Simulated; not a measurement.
# F6ZrV, PBE: a self-consistent calculation at fixed positions

Program: an electronic-structure code (development build), plane waves with its own PAW datasets. The cell is disordered. It was generated, and needn't be a real material.

## Input

Lengths are in Å, energies in eV and positions fractional. Keys for the starting density, mixing and convergence are left out.

```yaml
crystal:
  lattice:
    - [5.060815, 0.219392, -0.531192]
    - [0.245721, 5.556968, -0.813794]
    - [-0.359328, 0.552102, 5.247371]
  atoms:
    - { symbol: F, position: [0.340003, 0.657881, 0.048936] }
    - { symbol: F, position: [0.469053, 0.302636, 0.09456] }
    - { symbol: F, position: [0.338529, 0.052553, 0.812051] }
    - { symbol: F, position: [0.951925, 0.724046, 0.659931] }
    - { symbol: F, position: [0.866425, 0.592083, 0.288634] }
    - { symbol: F, position: [0.561936, 0.845283, 0.338193] }
    - { symbol: Zr, position: [0.018307, 0.078053, 0.234106] }
    - { symbol: V, position: [0.518012, 0.446387, 0.610786] }
kpoints:
  mp_grid: { grid: [4, 3, 4], shift: [0.0, 0.0, 0.0] }
magnetization:
  spin_polarized: false
scf:
  occupations: { method: fermi_dirac }
  lower_state_search: "off"
hamiltonian:
  pseudopotentials: { kind: paw }
  xc: pbe
basis:
  ecutwfc: 420
```

## Result

- Free energy: -11933.0128 eV per cell, -1491.6266 eV per atom (its zero depends on the PAW datasets)
- Energy extrapolated to zero smearing: -11932.7445 eV per cell
- Valence electrons: 67
- k-points at the start of the run: 26
- Spin: not polarised

Electrons near each atom are the smooth valence density's integral over a sphere (radii in Å: F 0.96, Zr 1.40, V 1.40). The spheres may overlap, only waves up to 11 Å⁻¹ are summed, and the values aren't ionic charges.

| Atom | Electrons |
|---|---|
| F 1 | 6.50 |
| F 2 | 6.55 |
| F 3 | 6.53 |
| F 4 | 6.52 |
| F 5 | 6.53 |
| F 6 | 6.53 |
| Zr 7 | 9.23 |
| V 8 | 11.10 |

Long-wave Fourier components of the smooth valence density, as its integral over the cell times exp(-iG·r), in electrons:

| h k l | d, Å | Re | Im |
|---|---|---|---|
| 0 1 0 | 5.591 | -4.67 | 5.05 |
| 0 0 1 | 5.213 | -1.66 | -7.74 |
| 1 0 0 | 4.999 | -10.7 | -2.91 |
| 1 0 -1 | 3.944 | -8.48 | -6.05 |
| 1 1 0 | 3.917 | 3.40 | 0.83 |
| 0 1 -1 | 3.865 | 3.64 | -1.89 |
| 0 1 1 | 3.762 | 5.69 | -8.18 |
| 1 -1 0 | 3.562 | 12.1 | -13.0 |
| 1 1 -1 | 3.378 | 10.5 | -0.39 |
| 1 0 1 | 3.346 | 3.14 | -16.4 |
| 1 -1 -1 | 3.087 | -17.4 | 3.27 |
| 1 1 1 | 2.932 | -2.61 | 2.15 |
| 1 -1 1 | 2.814 | 6.62 | 3.02 |
| 0 2 0 | 2.795 | 2.28 | -5.90 |

This state isn't known to be the ground state.
